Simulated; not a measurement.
# SiIr2, PBE: a self-consistent calculation at fixed positions

Program: an electronic-structure code (development build), plane waves with its own PAW datasets. The cell is a known structure type with other elements put in, at an estimated volume. It was generated, and needn't be a real material.

## Input

Lengths are in Å, energies in eV and positions fractional. Keys for the starting density, mixing and convergence are left out.

```yaml
crystal:
  lattice:
    - [0.0, 2.75741765, 2.75741765]
    - [2.75741765, 0.0, 2.75741765]
    - [2.75741765, 2.75741765, 0.0]
  atoms:
    - { symbol: Si, position: [0.0, 0.0, 0.0] }
    - { symbol: Ir, position: [0.25, 0.25, 0.25], spin: 1, spin_axis: [1.0, 0.0, 0.0] }
    - { symbol: Ir, position: [0.75, 0.75, 0.75], spin: 1, spin_axis: [-0.5, 0.86602, 0.0] }
kpoints:
  mp_grid: { grid: [6, 6, 6], shift: [0.0, 0.0, 0.0] }
magnetization:
  noncollinear: true
  spin_orbit: false
scf:
  occupations: { method: gaussian, width: 0.0651 }
hamiltonian:
  pseudopotentials: { kind: paw }
  xc: pbe
basis:
  ecutwfc: 420
```

## Result

- Free energy: -24507.6420 eV per cell, -8169.2140 eV per atom (its zero depends on the PAW datasets)
- Energy extrapolated to zero smearing: -24507.6388 eV per cell
- Valence electrons: 38
- k-points at the start of the run: 16
- Spin: spinor wavefunctions, with every site's spin moment under 0.01 μB

Electrons near each atom are the smooth valence density's integral over a sphere (radii in Å: Si 1.40, Ir 1.40). The spheres may overlap, only waves up to 11 Å⁻¹ are summed, and the values aren't ionic charges.

| Atom | Electrons |
|---|---|
| Si 1 | 4.83 |
| Ir 2 | 16.40 |
| Ir 3 | 16.40 |

Long-wave Fourier components of the smooth valence density, as the integral over the cell of the density times exp(-iG·r), in electrons:

| h k l | d, Å | Re | Im |
|---|---|---|---|
| 0 1 0 | 3.184 | 1.27 | 0.00 |
| 1 0 0 | 3.184 | 1.27 | 0.00 |
| 0 0 1 | 3.184 | 1.27 | 0.00 |
| 1 1 1 | 3.184 | 1.27 | 0.00 |
| 0 1 1 | 2.757 | -17.3 | 0.00 |
| 1 0 1 | 2.757 | -17.3 | 0.00 |
| 1 1 0 | 2.757 | -17.3 | 0.00 |
| 0 1 -1 | 1.950 | 10.8 | 0.00 |
| 1 0 -1 | 1.950 | 10.8 | 0.00 |
| 1 1 2 | 1.950 | 10.8 | 0.00 |
| 1 2 1 | 1.950 | 10.8 | 0.00 |
| 1 -1 0 | 1.950 | 10.8 | 0.00 |
| 2 1 1 | 1.950 | 10.8 | 0.00 |
| 0 2 1 | 1.663 | -0.28 | 0.00 |

This state isn't known to be the ground state.
